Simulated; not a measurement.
# Nd2W4, r2SCAN: a self-consistent calculation at fixed positions

Program: an electronic-structure code (development build), plane waves with its own PAW datasets. The cell is a known structure type with other elements put in, at an estimated volume. It was generated, and needn't be a real material.

## Input

Lengths are in Å, energies in eV and positions fractional. Keys for the starting density, mixing and convergence are left out.

```yaml
crystal:
  lattice:
    - [0.0, 3.918423, 3.918423]
    - [3.918423, 0.0, 3.918423]
    - [3.918423, 3.918423, 0.0]
  atoms:
    - { symbol: Nd, position: [0.0, 0.0, 0.0] }
    - { symbol: Nd, position: [0.25, 0.25, 0.25] }
    - { symbol: W, position: [0.625, 0.625, 0.625] }
    - { symbol: W, position: [0.125, 0.625, 0.625] }
    - { symbol: W, position: [0.625, 0.625, 0.125] }
    - { symbol: W, position: [0.625, 0.125, 0.625] }
kpoints:
  mp_grid: { grid: [4, 4, 4], shift: [0.0, 0.0, 0.0] }
magnetization:
  spin_polarized: false
scf:
  occupations: { method: gaussian, width: 0.215 }
  lower_state_search: standard
hamiltonian:
  pseudopotentials: { kind: paw }
  xc: r2scan
basis:
  ecutwfc: 500
```

## Result

- Free energy: -56272.0892 eV per cell, -9378.6815 eV per atom (its zero depends on the PAW datasets)
- Energy extrapolated to zero smearing: -56271.8234 eV per cell
- Valence electrons: 84
- k-points at the start of the run: 36 (the crystal's symmetry wasn't imposed)
- Spin: not polarised

Electrons near each atom are the smooth valence density's integral over a sphere (radii in Å: Nd 1.40, W 1.40). The spheres may overlap, only waves up to 11 Å⁻¹ are summed, and the values aren't ionic charges.

| Atom | Electrons |
|---|---|
| Nd 1 | 11.66 |
| Nd 2 | 11.66 |
| W 3 | 12.54 |
| W 4 | 12.54 |
| W 5 | 12.54 |
| W 6 | 12.54 |

Long-wave Fourier components of the smooth valence density, as its integral over the cell times exp(-iG·r), in electrons:

| h k l | d, Å | Re | Im |
|---|---|---|---|
| 0 1 0 | 4.525 | -4.99 | 4.99 |
| 1 0 0 | 4.525 | -4.99 | 4.99 |
| 0 0 1 | 4.525 | -4.99 | 4.99 |
| 1 1 1 | 4.525 | -4.99 | -4.99 |
| 1 -1 0 | 2.771 | 11.6 | 0.00 |
| 0 1 -1 | 2.771 | 11.6 | 0.00 |
| 1 0 -1 | 2.771 | 11.6 | 0.00 |
| 1 2 1 | 2.771 | 11.6 | 0.00 |
| 2 1 1 | 2.771 | 11.6 | 0.00 |
| 1 1 2 | 2.771 | 11.6 | 0.00 |
| 2 2 1 | 2.363 | 11.9 | -11.9 |
| 0 2 1 | 2.363 | 11.9 | 11.9 |
| 1 1 -1 | 2.363 | 11.9 | -11.9 |
| 1 2 0 | 2.363 | 11.9 | 11.9 |

This state isn't known to be the ground state.
